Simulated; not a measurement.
# Cr4Sn8, PBE: a self-consistent calculation at fixed positions

Program: an electronic-structure code (development build), plane waves with its own PAW datasets. The cell is strained, with displaced atoms. It was generated, and needn't be a real material.

## Input

Lengths are in Å, energies in eV and positions fractional. Keys for the starting density, mixing and convergence are left out.

```yaml
crystal:
  lattice:
    - [0.013862, 5.35713, 0.101684]
    - [0.156542, -2.505436, 8.985681]
    - [4.631816, 2.690612, 0.134286]
  atoms:
    - { symbol: Cr, position: [0.185489, 0.246741, 0.989887] }
    - { symbol: Cr, position: [0.873736, 0.741976, 0.062929] }
    - { symbol: Cr, position: [0.176854, 0.247867, 0.490518] }
    - { symbol: Cr, position: [0.39696, 0.749592, 0.501686] }
    - { symbol: Sn, position: [0.415524, 0.82465, 0.970616] }
    - { symbol: Sn, position: [0.545003, 0.175461, 0.012259] }
    - { symbol: Sn, position: [0.841655, 0.690698, 0.523151] }
    - { symbol: Sn, position: [0.672264, 0.325512, 0.472171] }
    - { symbol: Sn, position: [0.814572, 0.995457, 0.329178] }
    - { symbol: Sn, position: [0.143682, 0.99722, 0.61041] }
    - { symbol: Sn, position: [0.376888, 0.483868, 0.147771] }
    - { symbol: Sn, position: [0.11832, 0.482771, 0.8139] }
kpoints:
  mp_grid: { grid: [4, 2, 4], shift: [0.0, 0.5, 0.5] }
magnetization:
  spin_polarized: false
scf:
  occupations: { method: fermi_dirac }
  lower_state_search: "off"
hamiltonian:
  pseudopotentials: { kind: paw }
  xc: pbe
basis:
  ecutwfc: 420
```

## Result

- Free energy: -61698.5600 eV per cell, -5141.5467 eV per atom (its zero depends on the PAW datasets)
- Energy extrapolated to zero smearing: -61698.3751 eV per cell
- Valence electrons: 168
- k-points at the start of the run: 16
- Spin: not polarised

Electrons near each atom are the smooth valence density's integral over a sphere (radii in Å: Cr 1.40, Sn 1.40). The spheres may overlap, only waves up to 11 Å⁻¹ are summed, and the values aren't ionic charges.

| Atom | Electrons |
|---|---|
| Cr 1 | 13.91 |
| Cr 2 | 13.56 |
| Cr 3 | 13.84 |
| Cr 4 | 13.60 |
| Sn 5 | 12.43 |
| Sn 6 | 12.60 |
| Sn 7 | 12.49 |
| Sn 8 | 12.40 |
| Sn 9 | 12.42 |
| Sn 10 | 12.44 |
| Sn 11 | 12.45 |
| Sn 12 | 12.43 |

Long-wave Fourier components of the smooth valence density, as its integral over the cell times exp(-iG·r), in electrons:

| h k l | d, Å | Re | Im |
|---|---|---|---|
| 0 1 0 | 9.027 | 0.96 | -1.60 |
| 0 0 1 | 4.623 | -3.59 | -4.81 |
| 1 0 1 | 4.552 | 7.06 | -0.26 |
| 0 2 0 | 4.514 | -30.8 | 4.85 |
| 1 0 0 | 4.496 | 0.94 | -17.1 |
| 1 -1 0 | 4.464 | 18.2 | 6.42 |
| 1 -1 1 | 4.441 | -0.08 | -8.81 |
| 0 1 1 | 4.176 | -6.51 | -5.51 |
| 0 1 -1 | 4.056 | -4.96 | -0.17 |
| 1 1 1 | 3.770 | -2.75 | 10.7 |
| 1 1 0 | 3.694 | -13.8 | 5.72 |
| 1 -2 0 | 3.641 | 3.84 | 4.10 |
| 1 -2 1 | 3.588 | -9.88 | -1.13 |
| 0 2 1 | 3.289 | -0.64 | 1.14 |

This state isn't known to be the ground state.
